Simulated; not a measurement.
# La2H4, a composed functional: a self-consistent calculation at fixed positions

Program: an electronic-structure code (development build), plane waves with its own PAW datasets. The cell is a known structure type with other elements put in, at an estimated volume. It was generated, and needn't be a real material.

## Input

Lengths are in Å, energies in eV and positions fractional. Keys for the starting density, mixing and convergence are left out.

```yaml
crystal:
  lattice:
    - [0.0, 3.719159, 3.719159]
    - [3.719159, 0.0, 3.719159]
    - [3.719159, 3.719159, 0.0]
  atoms:
    - { symbol: La, position: [0.0, 0.0, 0.0] }
    - { symbol: La, position: [0.25, 0.25, 0.25] }
    - { symbol: H, position: [0.625, 0.625, 0.625] }
    - { symbol: H, position: [0.125, 0.625, 0.625] }
    - { symbol: H, position: [0.625, 0.625, 0.125] }
    - { symbol: H, position: [0.625, 0.125, 0.625] }
kpoints:
  mp_grid: { grid: [3, 3, 3], shift: [0, 0, 0] }
magnetization:
  spin_polarized: false
scf:
  occupations: { method: fermi_dirac, width: 0.0608 }
hamiltonian:
  pseudopotentials: { kind: paw }
  xc: { preset: r2scan0, exx: 0.228 }
basis:
  ecutwfc: 500
```

## Result

The hybrid ran on the mesh above. Its free energy and density were then corrected to a 4×4×4 mesh, by adding the change that an r2SCAN run showed between the two meshes.

- Free energy: -12588.7345 eV per cell, -2098.1224 eV per atom (its zero depends on the PAW datasets)
- Valence electrons: 26
- k-points at the start of the run: 4
- Spin: not polarised

Electrons near each atom are the smooth valence density's integral over a sphere (radii in Å: La 1.40, H 0.66). The spheres may overlap, only waves up to 11 Å⁻¹ are summed, and the values aren't ionic charges.

| Atom | Electrons |
|---|---|
| La 1 | 8.21 |
| La 2 | 8.21 |
| H 3 | 0.53 |
| H 4 | 0.53 |
| H 5 | 0.53 |
| H 6 | 0.53 |

Long-wave Fourier components of the smooth valence density, as its integral over the cell times exp(-iG·r), in electrons:

| h k l | d, Å | Re | Im |
|---|---|---|---|
| 0 1 0 | 4.295 | 4.95 | -4.95 |
| 1 0 0 | 4.295 | 4.95 | -4.95 |
| 0 0 1 | 4.295 | 4.95 | -4.95 |
| 1 1 1 | 4.295 | 4.95 | 4.95 |
| 1 -1 0 | 2.630 | 6.15 | 0.00 |
| 0 1 -1 | 2.630 | 6.15 | 0.00 |
| 1 0 -1 | 2.630 | 6.15 | 0.00 |
| 1 2 1 | 2.630 | 6.15 | 0.00 |
| 2 1 1 | 2.630 | 6.15 | 0.00 |
| 1 1 2 | 2.630 | 6.15 | 0.00 |
| 1 2 0 | 2.243 | 2.74 | 2.74 |
| 1 -1 1 | 2.243 | 2.74 | -2.74 |
| 1 -1 -1 | 2.243 | 2.74 | 2.74 |
| 2 1 0 | 2.243 | 2.74 | 2.74 |

This state isn't known to be the ground state.
